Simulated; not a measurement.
# Cr8V4C8, r2SCAN: a self-consistent calculation at fixed positions

Program: an electronic-structure code (development build), plane waves with its own PAW datasets. The cell is strained, with displaced atoms. It was generated, and needn't be a real material.

## Input

Lengths are in Å, energies in eV and positions fractional. Keys for the starting density, mixing and convergence are left out.

```yaml
crystal:
  lattice:
    - [5.673093, -0.004752, 0.030178]
    - [1.422138, -4.616442, -0.021779]
    - [2.799544, -0.046588, -6.895743]
  atoms:
    - { symbol: Cr, position: [0.089273, 0.702304, 0.951936] }
    - { symbol: Cr, position: [0.596451, 0.699047, 0.931915] }
    - { symbol: Cr, position: [0.213193, 0.273245, 0.434949] }
    - { symbol: Cr, position: [0.728139, 0.284472, 0.40685] }
    - { symbol: Cr, position: [0.3908, 0.290747, 0.072768] }
    - { symbol: Cr, position: [0.895368, 0.248984, 0.066477] }
    - { symbol: Cr, position: [0.265893, 0.72743, 0.573815] }
    - { symbol: Cr, position: [0.776323, 0.718989, 0.556315] }
    - { symbol: V, position: [0.350185, 0.158134, 0.746605] }
    - { symbol: V, position: [0.833456, 0.129142, 0.748616] }
    - { symbol: V, position: [0.190138, 0.84116, 0.256879] }
    - { symbol: V, position: [0.706635, 0.802091, 0.254199] }
    - { symbol: C, position: [0.008901, 0.523295, 0.749707] }
    - { symbol: C, position: [0.488572, 0.482089, 0.756442] }
    - { symbol: C, position: [0.454702, 0.515823, 0.254491] }
    - { symbol: C, position: [0.004704, 0.511334, 0.252951] }
    - { symbol: C, position: [0.263534, 0.001962, 0.978587] }
    - { symbol: C, position: [0.752387, 0.975059, 0.010056] }
    - { symbol: C, position: [0.997473, 0.968454, 0.494409] }
    - { symbol: C, position: [0.484229, 0.984686, 0.51541] }
kpoints:
  mp_grid: { grid: [4, 4, 3], shift: [0.0, 0.0, 0.5] }
magnetization:
  spin_polarized: false
scf:
  occupations: { method: fermi_dirac }
  lower_state_search: "off"
hamiltonian:
  pseudopotentials: { kind: paw }
  xc: r2scan
basis:
  ecutwfc: 500
```

## Result

- Free energy: -40741.7442 eV per cell, -2037.0872 eV per atom (its zero depends on the PAW datasets)
- Energy extrapolated to zero smearing: -40741.5123 eV per cell
- Valence electrons: 196
- k-points at the start of the run: 26
- Spin: not polarised

Electrons near each atom are the smooth valence density's integral over a sphere (radii in Å: Cr 1.40, V 1.40, C 1.06). The spheres may overlap, only waves up to 11 Å⁻¹ are summed, and the values aren't ionic charges.

| Atom | Electrons |
|---|---|
| Cr 1 | 14.45 |
| Cr 2 | 14.24 |
| Cr 3 | 14.25 |
| Cr 4 | 14.10 |
| Cr 5 | 14.29 |
| Cr 6 | 14.26 |
| Cr 7 | 14.63 |
| Cr 8 | 14.50 |
| V 9 | 13.75 |
| V 10 | 13.04 |
| V 11 | 13.70 |
| V 12 | 13.56 |
| C 13 | 3.83 |
| C 14 | 3.89 |
| C 15 | 4.05 |
| C 16 | 4.08 |
| C 17 | 4.40 |
| C 18 | 4.40 |
| C 19 | 4.54 |
| C 20 | 4.44 |

Long-wave Fourier components of the smooth valence density, as its integral over the cell times exp(-iG·r), in electrons:

| h k l | d, Å | Re | Im |
|---|---|---|---|
| 0 0 1 | 6.910 | -0.05 | -3.26 |
| 1 0 0 | 5.070 | 2.42 | -0.46 |
| 1 0 1 | 5.022 | 0.46 | -2.52 |
| 0 1 0 | 4.615 | 4.31 | 3.77 |
| 1 1 1 | 3.997 | 0.04 | 0.86 |
| 1 1 0 | 3.995 | 0.73 | 3.22 |
| 0 1 1 | 3.861 | -4.07 | 1.58 |
| 0 1 -1 | 3.815 | -0.48 | -5.19 |
| 1 0 -1 | 3.534 | -2.56 | 3.89 |
| 1 0 2 | 3.486 | -0.65 | -1.88 |
| 0 0 2 | 3.455 | 16.3 | 1.16 |
| 1 1 2 | 3.095 | 2.80 | -1.86 |
| 1 1 -1 | 3.092 | 4.75 | 4.67 |
| 1 -1 0 | 3.028 | 4.67 | -1.32 |

This state isn't known to be the ground state.
